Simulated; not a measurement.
# Gd2Be2O8, PBE: a self-consistent calculation at fixed positions

Program: an electronic-structure code (development build), plane waves with its own PAW datasets. The cell is a known structure type with other elements put in, then strained and with its atoms displaced. It was generated, and needn't be a real material.

## Input

Lengths are in Å, energies in eV and positions fractional. Keys for the starting density, mixing and convergence are left out.

```yaml
crystal:
  lattice:
    - [-3.487604, 3.420634, 3.205468]
    - [3.446516, -3.373394, 3.104905]
    - [3.409447, 3.295237, -3.151685]
  atoms:
    - { symbol: Gd, position: [0.987776, 0.987989, 0.019253] }
    - { symbol: Gd, position: [0.739404, 0.242916, 0.484787] }
    - { symbol: Be, position: [0.491772, 0.482141, 0.026644] }
    - { symbol: Be, position: [0.261478, 0.753025, 0.516408] }
    - { symbol: O, position: [0.480697, 0.320131, 0.149645] }
    - { symbol: O, position: [0.091705, 0.427643, 0.332259] }
    - { symbol: O, position: [0.143154, 0.331096, 0.801947] }
    - { symbol: O, position: [0.066783, 0.76393, 0.686501] }
    - { symbol: O, position: [0.230324, 0.911679, 0.342224] }
    - { symbol: O, position: [0.693624, 0.49471, 0.852719] }
    - { symbol: O, position: [0.623459, 0.946157, 0.692218] }
    - { symbol: O, position: [0.668579, 0.871949, 0.20481] }
kpoints:
  mp_grid: { grid: [4, 4, 4], shift: [0.0, 0.0, 0.0] }
magnetization:
  spin_polarized: false
scf:
  occupations: { method: fermi_dirac }
  lower_state_search: "off"
hamiltonian:
  pseudopotentials: { kind: paw }
  xc: pbe
basis:
  ecutwfc: 420
```

## Result

- Free energy: -23376.8409 eV per cell, -1948.0701 eV per atom (its zero depends on the PAW datasets)
- Energy extrapolated to zero smearing: -23376.2127 eV per cell
- Valence electrons: 88
- k-points at the start of the run: 36
- Spin: not polarised

Electrons near each atom are the smooth valence density's integral over a sphere (radii in Å: Gd 1.40, Be 1.31, O 0.95). The spheres may overlap, only waves up to 11 Å⁻¹ are summed, and the values aren't ionic charges.

| Atom | Electrons |
|---|---|
| Gd 1 | 15.92 |
| Gd 2 | 16.01 |
| Be 3 | 5.12 |
| Be 4 | 4.85 |
| O 5 | 5.75 |
| O 6 | 5.58 |
| O 7 | 5.50 |
| O 8 | 5.50 |
| O 9 | 5.59 |
| O 10 | 5.49 |
| O 11 | 5.56 |
| O 12 | 5.57 |

Long-wave Fourier components of the smooth valence density, as its integral over the cell times exp(-iG·r), in electrons:

| h k l | d, Å | Re | Im |
|---|---|---|---|
| 1 -1 0 | 4.852 | -0.99 | -0.39 |
| 0 0 1 | 4.742 | -0.01 | -2.43 |
| 1 0 -1 | 4.673 | 9.52 | -8.71 |
| 1 0 0 | 4.633 | 11.4 | 11.8 |
| 0 1 0 | 4.612 | 11.9 | -10.0 |
| 0 1 -1 | 4.563 | 8.61 | 11.3 |
| 1 -1 -1 | 3.427 | 30.7 | -1.19 |
| 1 -1 1 | 3.357 | 31.4 | -2.22 |
| 1 1 -1 | 3.155 | -0.69 | 2.67 |
| 2 -1 -1 | 2.789 | 3.51 | 2.74 |
| 2 -1 0 | 2.762 | 2.56 | -3.86 |
| 1 -2 0 | 2.748 | 2.02 | -2.19 |
| 1 0 -2 | 2.732 | 2.74 | 4.35 |
| 0 1 1 | 2.722 | 1.24 | 1.35 |

This state isn't known to be the ground state.
